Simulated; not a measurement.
# GeH, PBE: a self-consistent calculation at fixed positions

Program: an electronic-structure code (development build), plane waves with its own PAW datasets. The system is an isolated atom, molecule or cluster in a periodic box.

## Input

Lengths are in Å, energies in eV and positions fractional. Keys for the starting density, mixing and convergence are left out.

```yaml
crystal:
  lattice:
    - [10.911563, 0.0, 0.0]
    - [0.0, 8.552274, 0.0]
    - [0.0, 0.0, 7.012533]
  atoms:
    - { symbol: Ge, position: [0.261427, 0.692094, 0.434761] }
    - { symbol: H, position: [0.368861, 0.495095, 0.407859] }
kpoints:
  mp_grid: { grid: [1, 1, 1], shift: [0.0, 0.0, 0.0] }
magnetization:
  spin_polarized: false
scf:
  occupations: { method: fermi_dirac }
  lower_state_search: "off"
hamiltonian:
  pseudopotentials: { kind: paw }
  xc: pbe
basis:
  ecutwfc: 420
```

## Result

- Free energy: -4306.9653 eV per cell, -2153.4827 eV per atom (its zero depends on the PAW datasets)
- Energy extrapolated to zero smearing: -4306.8533 eV per cell
- Valence electrons: 15
- k-points at the start of the run: 1
- Spin: not polarised

Electrons near each atom are the smooth valence density's integral over a sphere (radii in Å: Ge 1.40, H 0.66). The spheres may overlap, only waves up to 11 Å⁻¹ are summed, and the values aren't ionic charges.

| Atom | Electrons |
|---|---|
| Ge 1 | 12.33 |
| H 2 | 0.53 |

Long-wave Fourier components of the smooth valence density, as its integral over the cell times exp(-iG·r), in electrons:

| h k l | d, Å | Re | Im |
|---|---|---|---|
| 1 0 0 | 10.912 | -1.70 | -14.1 |
| 0 1 0 | 8.552 | -5.70 | 12.1 |
| 0 0 1 | 7.013 | -12.5 | -5.64 |
| 1 1 0 | 6.731 | 12.7 | 4.40 |
| 1 -1 0 | 6.731 | -10.7 | 6.01 |
| 1 0 1 | 5.899 | -3.93 | 12.6 |
| 1 0 -1 | 5.899 | 6.66 | 11.2 |
| 2 0 0 | 5.456 | -12.0 | 2.68 |
| 0 1 1 | 5.423 | 9.22 | -8.08 |
| 0 1 -1 | 5.423 | 0.26 | -12.6 |
| 1 1 1 | 4.856 | -9.09 | -8.49 |
| 1 1 -1 | 4.856 | -12.6 | 1.13 |
| 1 -1 1 | 4.856 | 11.5 | -1.20 |
| 1 -1 -1 | 4.856 | 6.84 | -8.93 |

This state isn't known to be the ground state.
